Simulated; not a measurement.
# Ag2O2Ni, a composed functional: a self-consistent calculation at fixed positions

Program: an electronic-structure code (development build), plane waves with its own PAW datasets. The cell matches entry 1528977 of the Crystallography Open Database, at 0.994 times its volume per atom.

## Input

Lengths are in Å, energies in eV and positions fractional. Keys for the starting density, mixing and convergence are left out.

```yaml
crystal:
  lattice:
    - [1.45458283, 0.83980464, 8.01487164]
    - [-1.45458283, 0.83980464, 8.01487164]
    - [0.0, -1.67960927, 8.01487164]
  atoms:
    - { symbol: Ag, position: [0.2137, 0.2137, 0.2137] }
    - { symbol: Ag, position: [0.7863, 0.7863, 0.7863] }
    - { symbol: O, position: [0.3762, 0.3762, 0.3762] }
    - { symbol: O, position: [0.6238, 0.6238, 0.6238] }
    - { symbol: Ni, position: [0.0, 0.0, 0.0], spin: 2.0 }
kpoints:
  mp_grid: { grid: [7, 7, 7], shift: [0, 0, 0] }
magnetization:
  spin_polarized: true
scf:
  occupations: { method: fermi_dirac }
hamiltonian:
  pseudopotentials: { kind: paw }
  xc: { exchange: pbesol, correlation: pbesol, exx: { coeff: 0.061 } }
basis:
  ecutwfc: 420
```

## Result

- Free energy: -21981.6666 eV per cell, -4396.3333 eV per atom (its zero depends on the PAW datasets)
- Energy extrapolated to zero smearing: -21981.6331 eV per cell
- Valence electrons: 68
- k-points at the start of the run: 44
- Spin: collinear
- Total spin moment of the cell: about 0.9 μB

Electrons near each atom are the smooth valence density's integral over a sphere (radii in Å: Ag 1.40, O 0.95, Ni 1.38). The spheres may overlap, only waves up to 11 Å⁻¹ are summed, and the values aren't ionic charges. The spin moments are the program's own, from other spheres that don't overlap.

| Atom | Electrons | Spin moment, μB |
|---|---|---|
| Ag 1 | 18.07 | 0.00 |
| Ag 2 | 18.07 | 0.00 |
| O 3 | 5.60 | 0.03 |
| O 4 | 5.60 | 0.03 |
| Ni 5 | 18.31 | 0.81 |

Long-wave Fourier components of the smooth valence density, as its integral over the cell times exp(-iG·r), in electrons:

| h k l | d, Å | Re | Im |
|---|---|---|---|
| 1 1 1 | 8.015 | 2.57 | 0.00 |
| 2 2 2 | 4.007 | 8.72 | 0.00 |
| 3 3 3 | 2.672 | 26.9 | 0.00 |
| 0 0 1 | 2.506 | 11.7 | 0.00 |
| 0 1 0 | 2.506 | 11.7 | 0.00 |
| 1 0 0 | 2.506 | 11.7 | 0.00 |
| 1 1 0 | 2.466 | -6.94 | 0.00 |
| 0 1 1 | 2.466 | -6.94 | 0.00 |
| 1 0 1 | 2.466 | -6.94 | 0.00 |
| 1 1 2 | 2.324 | 16.8 | 0.00 |
| 1 2 1 | 2.324 | 16.8 | 0.00 |
| 2 1 1 | 2.324 | 16.8 | 0.00 |
| 2 2 1 | 2.232 | 33.9 | 0.00 |
| 1 2 2 | 2.232 | 33.9 | 0.00 |

This state isn't known to be the ground state.
